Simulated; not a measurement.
# Zr2O2Si2, HSE06: a self-consistent calculation at fixed positions

Program: an electronic-structure code (development build), plane waves with its own PAW datasets. The cell matches entry 1538428 of the Crystallography Open Database, at 1.015 times its volume per atom.

## Input

Lengths are in Å, energies in eV and positions fractional. Keys for the starting density, mixing and convergence are left out.

```yaml
crystal:
  lattice:
    - [3.53767, 0.0, 0.0]
    - [0.0, 3.53767, 0.0]
    - [0.0, 0.0, 7.969808]
  atoms:
    - { symbol: Zr, position: [0.0, 0.5, 0.27] }
    - { symbol: Zr, position: [0.5, 0.0, 0.73] }
    - { symbol: O, position: [0.0, 0.5, 0.625] }
    - { symbol: O, position: [0.5, 0.0, 0.375] }
    - { symbol: Si, position: [0.0, 0.0, 0.0] }
    - { symbol: Si, position: [0.5, 0.5, 0.0] }
kpoints:
  mp_grid: { grid: [3, 3, 1], shift: [0, 0, 0] }
magnetization:
  spin_polarized: false
scf:
  occupations: { method: fermi_dirac }
hamiltonian:
  pseudopotentials: { kind: paw }
  xc: hse06
basis:
  ecutwfc: 420
```

## Result

The hybrid ran on the mesh above. Its free energy and density were then corrected to a 5×5×3 mesh, by adding the change that a PBE run showed between the two meshes.

- Free energy: -10781.8489 eV per cell, -1796.9748 eV per atom (its zero depends on the PAW datasets)
- Valence electrons: 44
- k-points at the start of the run: 3
- Spin: not polarised

Electrons near each atom are the smooth valence density's integral over a sphere (radii in Å: Zr 1.40, O 0.95, Si 1.40). The spheres may overlap, only waves up to 11 Å⁻¹ are summed, and the values aren't ionic charges.

| Atom | Electrons |
|---|---|
| Zr 1 | 9.68 |
| Zr 2 | 9.68 |
| O 3 | 5.50 |
| O 4 | 5.50 |
| Si 5 | 3.68 |
| Si 6 | 3.68 |

Long-wave Fourier components of the smooth valence density, as its integral over the cell times exp(-iG·r), in electrons:

| h k l | d, Å | Re | Im |
|---|---|---|---|
| 0 0 1 | 7.970 | -4.09 | 0.00 |
| 0 0 2 | 3.985 | -10.8 | 0.00 |
| 0 1 1 | 3.233 | 0.00 | 5.80 |
| 0 1 -1 | 3.233 | 0.00 | -5.80 |
| 1 0 1 | 3.233 | 0.00 | -5.80 |
| 1 0 -1 | 3.233 | 0.00 | 5.80 |
| 0 0 3 | 2.657 | 10.3 | 0.00 |
| 0 1 2 | 2.646 | 0.00 | 5.91 |
| 0 1 -2 | 2.646 | 0.00 | -5.91 |
| 1 0 2 | 2.646 | 0.00 | -5.91 |
| 1 0 -2 | 2.646 | 0.00 | 5.91 |
| 1 1 0 | 2.502 | -15.8 | 0.00 |
| 1 -1 0 | 2.502 | -15.8 | 0.00 |
| 1 1 1 | 2.387 | 7.14 | 0.00 |

This state isn't known to be the ground state.
